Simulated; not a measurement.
# RhSiCu2S4, r2SCAN: a self-consistent calculation at fixed positions

Program: an electronic-structure code (development build), plane waves with its own PAW datasets. The cell is a known structure type with other elements put in, then strained and with its atoms displaced. It was generated, and needn't be a real material.

## Input

Lengths are in Å, energies in eV and positions fractional. Keys for the starting density, mixing and convergence are left out.

```yaml
crystal:
  lattice:
    - [-0.00255, 5.484346, -0.0124]
    - [5.235035, -0.00255, -0.01905]
    - [2.634908, 2.753047, -5.065883]
  atoms:
    - { symbol: Rh, position: [0.017646, 0.011971, 0.00119] }
    - { symbol: Si, position: [0.49744, 0.487024, 0.009224] }
    - { symbol: Cu, position: [0.745717, 0.256459, 0.515811] }
    - { symbol: Cu, position: [0.254426, 0.74519, 0.509683] }
    - { symbol: S, position: [0.380323, 0.389732, 0.751072] }
    - { symbol: S, position: [0.593481, 0.142123, 0.257417] }
    - { symbol: S, position: [0.84916, 0.861901, 0.778549] }
    - { symbol: S, position: [0.130378, 0.616942, 0.255213] }
kpoints:
  mp_grid: { grid: [4, 4, 4], shift: [0.0, 0.0, 0.5] }
magnetization:
  spin_polarized: true
scf:
  occupations: { method: fermi_dirac }
hamiltonian:
  pseudopotentials: { kind: paw }
  xc: r2scan
basis:
  ecutwfc: 500
```

## Result

- Free energy: -23943.1227 eV per cell, -2992.8903 eV per atom (its zero depends on the PAW datasets)
- Energy extrapolated to zero smearing: -23943.0482 eV per cell
- Valence electrons: 83
- k-points at the start of the run: 32
- Spin: collinear
- Total spin moment of the cell: about 1.1 μB

Electrons near each atom are the smooth valence density's integral over a sphere (radii in Å: Rh 1.40, Si 1.40, Cu 1.40, S 1.32). The spheres may overlap, only waves up to 11 Å⁻¹ are summed, and the values aren't ionic charges. The spin moments are the program's own, from other spheres that don't overlap.

| Atom | Electrons | Spin moment, μB |
|---|---|---|
| Rh 1 | 16.37 | 0.62 |
| Si 2 | 3.83 | 0.01 |
| Cu 3 | 18.76 | 0.03 |
| Cu 4 | 18.81 | 0.03 |
| S 5 | 5.69 | 0.04 |
| S 6 | 5.60 | 0.04 |
| S 7 | 5.53 | 0.04 |
| S 8 | 5.55 | 0.04 |

Long-wave Fourier components of the smooth valence density, as its integral over the cell times exp(-iG·r), in electrons:

| h k l | d, Å | Re | Im |
|---|---|---|---|
| 0 0 1 | 5.050 | -16.9 | 2.42 |
| 1 0 1 | 4.829 | 11.1 | -1.00 |
| 1 0 0 | 4.810 | 9.39 | -1.79 |
| 0 1 1 | 4.662 | 12.9 | -0.78 |
| 0 1 0 | 4.634 | 9.37 | -1.13 |
| 1 -1 0 | 3.789 | -17.5 | -1.02 |
| 1 1 1 | 3.785 | -17.8 | 0.70 |
| 1 1 2 | 3.041 | 39.6 | -17.7 |
| 1 -1 -1 | 3.034 | 42.4 | -8.20 |
| 1 -1 1 | 3.027 | 40.6 | 7.67 |
| 1 1 0 | 3.016 | 40.1 | 8.32 |
| 1 0 2 | 2.875 | 9.93 | -0.63 |
| 1 0 -1 | 2.863 | 11.7 | -0.69 |
| 0 1 2 | 2.841 | 7.37 | 0.08 |

This state isn't known to be the ground state.
